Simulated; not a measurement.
# YV, r2SCAN: a self-consistent calculation at fixed positions

Program: an electronic-structure code (development build), plane waves with its own PAW datasets. The cell is a known structure type with other elements put in, at an estimated volume. It was generated, and needn't be a real material.

## Input

Lengths are in Å, energies in eV and positions fractional. Keys for the starting density, mixing and convergence are left out.

```yaml
crystal:
  lattice:
    - [3.340317, 0.0, 0.0]
    - [0.0, 3.340317, 0.0]
    - [0.0, 0.0, 3.340317]
  atoms:
    - { symbol: "Y", position: [0.5, 0.5, 0.5] }
    - { symbol: V, position: [0.0, 0.0, 0.0] }
kpoints:
  mp_grid: { grid: [5, 5, 5], shift: [0.5, 0.5, 0.5] }
magnetization:
  spin_polarized: false
scf:
  occupations: { method: fermi_dirac }
  lower_state_search: "off"
hamiltonian:
  pseudopotentials: { kind: paw }
  xc: r2scan
basis:
  ecutwfc: 500
```

## Result

- Free energy: -6775.0339 eV per cell, -3387.5170 eV per atom (its zero depends on the PAW datasets)
- Energy extrapolated to zero smearing: -6774.9624 eV per cell
- Valence electrons: 24
- k-points at the start of the run: 10
- Spin: not polarised

Electrons near each atom are the smooth valence density's integral over a sphere (radii in Å: Y 1.40, V 1.40). The spheres may overlap, only waves up to 11 Å⁻¹ are summed, and the values aren't ionic charges.

| Atom | Electrons |
|---|---|
| Y 1 | 9.28 |
| V 2 | 12.16 |

Long-wave Fourier components of the smooth valence density, as its integral over the cell times exp(-iG·r), in electrons:

| h k l | d, Å | Re | Im |
|---|---|---|---|
| 0 0 1 | 3.340 | 3.02 | 0.00 |
| 0 1 0 | 3.340 | 3.02 | 0.00 |
| 1 0 0 | 3.340 | 3.02 | 0.00 |
| 0 1 1 | 2.362 | 10.6 | 0.00 |
| 0 1 -1 | 2.362 | 10.6 | 0.00 |
| 1 0 1 | 2.362 | 10.6 | 0.00 |
| 1 0 -1 | 2.362 | 10.6 | 0.00 |
| 1 1 0 | 2.362 | 10.6 | 0.00 |
| 1 -1 0 | 2.362 | 10.6 | 0.00 |
| 1 1 1 | 1.929 | 2.74 | 0.00 |
| 1 1 -1 | 1.929 | 2.74 | 0.00 |
| 1 -1 1 | 1.929 | 2.74 | 0.00 |
| 1 -1 -1 | 1.929 | 2.74 | 0.00 |
| 0 0 2 | 1.670 | 6.37 | 0.00 |

This state isn't known to be the ground state.
